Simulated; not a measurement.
# Tb4Pt4Ga4, PBE: a self-consistent calculation at fixed positions

Program: an electronic-structure code (development build), plane waves with its own PAW datasets. The cell is strained, with displaced atoms. It was generated, and needn't be a real material.

## Input

Lengths are in Å, energies in eV and positions fractional. Keys for the starting density, mixing and convergence are left out.

```yaml
crystal:
  lattice:
    - [7.006251, 0.133194, -0.084847]
    - [0.085076, 4.348221, -0.020376]
    - [-0.093889, -0.035301, 7.549633]
  atoms:
    - { symbol: Tb, position: [0.000987, 0.288078, 0.682302] }
    - { symbol: Tb, position: [0.463062, 0.835634, 0.206845] }
    - { symbol: Tb, position: [0.48661, 0.22986, 0.808033] }
    - { symbol: Tb, position: [0.049411, 0.745242, 0.354696] }
    - { symbol: Pt, position: [0.227983, 0.229745, 0.077161] }
    - { symbol: Pt, position: [0.320185, 0.782205, 0.631459] }
    - { symbol: Pt, position: [0.764669, 0.287954, 0.432605] }
    - { symbol: Pt, position: [0.777647, 0.789579, 0.913615] }
    - { symbol: Ga, position: [0.32843, 0.243051, 0.418552] }
    - { symbol: Ga, position: [0.106766, 0.770661, 0.922715] }
    - { symbol: Ga, position: [0.822276, 0.292855, 0.056829] }
    - { symbol: Ga, position: [0.695285, 0.762296, 0.565072] }
kpoints:
  mp_grid: { grid: [3, 4, 3], shift: [0.0, 0.5, 0.0] }
magnetization:
  spin_polarized: false
scf:
  occupations: { method: fermi_dirac }
  lower_state_search: "off"
hamiltonian:
  pseudopotentials: { kind: paw }
  xc: pbe
basis:
  ecutwfc: 420
```

## Result

- Free energy: -104987.7332 eV per cell, -8748.9778 eV per atom (its zero depends on the PAW datasets)
- Energy extrapolated to zero smearing: -104986.1833 eV per cell
- Valence electrons: 200
- k-points at the start of the run: 18
- Spin: not polarised

Electrons near each atom are the smooth valence density's integral over a sphere (radii in Å: Tb 1.40, Pt 1.40, Ga 1.40). The spheres may overlap, only waves up to 11 Å⁻¹ are summed, and the values aren't ionic charges.

| Atom | Electrons |
|---|---|
| Tb 1 | 17.16 |
| Tb 2 | 17.13 |
| Tb 3 | 17.09 |
| Tb 4 | 17.01 |
| Pt 5 | 17.20 |
| Pt 6 | 17.15 |
| Pt 7 | 17.21 |
| Pt 8 | 17.25 |
| Ga 9 | 12.30 |
| Ga 10 | 12.48 |
| Ga 11 | 12.23 |
| Ga 12 | 12.42 |

Long-wave Fourier components of the smooth valence density, as its integral over the cell times exp(-iG·r), in electrons:

| h k l | d, Å | Re | Im |
|---|---|---|---|
| 0 0 1 | 7.548 | -4.03 | 8.09 |
| 1 0 0 | 7.001 | 4.25 | -5.22 |
| 1 0 -1 | 5.196 | 9.17 | -2.36 |
| 1 0 1 | 5.072 | -4.10 | -0.02 |
| 0 1 0 | 4.346 | 10.0 | -1.51 |
| 0 1 -1 | 3.780 | 4.46 | -0.93 |
| 0 0 2 | 3.774 | 12.4 | 5.59 |
| 1 1 0 | 3.757 | -12.3 | -7.83 |
| 0 1 1 | 3.752 | 9.19 | -4.96 |
| 1 -1 0 | 3.630 | -14.1 | -8.92 |
| 2 0 0 | 3.500 | -12.5 | 13.2 |
| 1 1 -1 | 3.392 | -5.33 | 8.36 |
| 1 0 -2 | 3.356 | 27.0 | 8.40 |
| 1 1 1 | 3.336 | -15.2 | 6.39 |

This state isn't known to be the ground state.
